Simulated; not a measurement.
# Yb2S4Y2, r2SCAN +U: a self-consistent calculation at fixed positions

Program: an electronic-structure code (development build), plane waves with its own PAW datasets. The cell is a known structure type with other elements put in, at an estimated volume. It was generated, and needn't be a real material.

## Input

Lengths are in Å, energies in eV and positions fractional. Keys for the starting density, mixing and convergence are left out.

```yaml
crystal:
  lattice:
    - [3.934947, 0.0, 0.0]
    - [-1.967473, 3.407765, 0.0]
    - [-3.934946, 2.271836, 13.242358]
  atoms:
    - { symbol: Yb, position: [0.0, 0.0, 0.0] }
    - { symbol: Yb, position: [0.0, 0.0, 0.5] }
    - { symbol: S, position: [0.25731, 0.74269, 0.385965] }
    - { symbol: S, position: [0.25731, 0.74269, 0.885965] }
    - { symbol: S, position: [0.74269, 0.25731, 0.114035] }
    - { symbol: S, position: [0.74269, 0.25731, 0.614035] }
    - { symbol: "Y", position: [0.5, 0.5, 0.25] }
    - { symbol: "Y", position: [0.5, 0.5, 0.75] }
kpoints:
  mp_grid: { grid: [5, 5, 2], shift: [0.0, 0.0, 0.0] }
magnetization:
  spin_polarized: true
scf:
  occupations: { method: fermi_dirac }
hamiltonian:
  pseudopotentials: { kind: paw }
  xc: r2scan
  hubbard:
    projectors: all-electron-ortho-atomic
    sites: [{ species: Yb, l: f, u_eff: 6.16 }]
    double_counting: amf
basis:
  ecutwfc: 500
```

## Result

- Free energy: -38974.4557 eV per cell, -4871.8070 eV per atom (its zero depends on the PAW datasets)
- Energy extrapolated to zero smearing: -38974.3949 eV per cell
- Valence electrons: 94
- k-points at the start of the run: 18
- Spin: collinear
- Total spin moment of the cell: about 2.0 μB

Electrons near each atom are the smooth valence density's integral over a sphere (radii in Å: Yb 1.40, S 1.32, Y 1.40). The spheres may overlap, only waves up to 11 Å⁻¹ are summed, and the values aren't ionic charges. The spin moments are the program's own, from other spheres that don't overlap.

| Atom | Electrons | Spin moment, μB |
|---|---|---|
| Yb 1 | 21.90 | 1.01 |
| Yb 2 | 21.90 | 1.01 |
| S 3 | 5.49 | 0.00 |
| S 4 | 5.49 | 0.00 |
| S 5 | 5.49 | 0.00 |
| S 6 | 5.49 | 0.00 |
| Y 7 | 8.82 | -0.01 |
| Y 8 | 8.82 | -0.01 |

Long-wave Fourier components of the smooth valence density, as its integral over the cell times exp(-iG·r), in electrons:

| h k l | d, Å | Re | Im |
|---|---|---|---|
| 0 0 2 | 6.621 | 28.0 | 0.00 |
| 1 0 0 | 3.359 | 22.2 | 0.00 |
| 1 -1 -2 | 3.359 | 22.2 | 0.00 |
| 0 1 0 | 3.359 | 22.2 | 0.00 |
| 0 0 4 | 3.311 | 34.0 | 0.00 |
| 1 0 -2 | 3.223 | 33.2 | 0.00 |
| 1 -1 0 | 3.223 | 33.2 | 0.00 |
| 0 1 2 | 3.223 | 33.2 | 0.00 |
| 1 0 2 | 2.810 | 50.0 | 0.00 |
| 0 1 -2 | 2.810 | 50.0 | 0.00 |
| 1 -1 -4 | 2.810 | 49.9 | 0.00 |
| 1 0 -4 | 2.587 | 18.9 | 0.00 |
| 0 1 4 | 2.587 | 18.9 | 0.00 |
| 1 -1 2 | 2.587 | 18.9 | 0.00 |

This state isn't known to be the ground state.
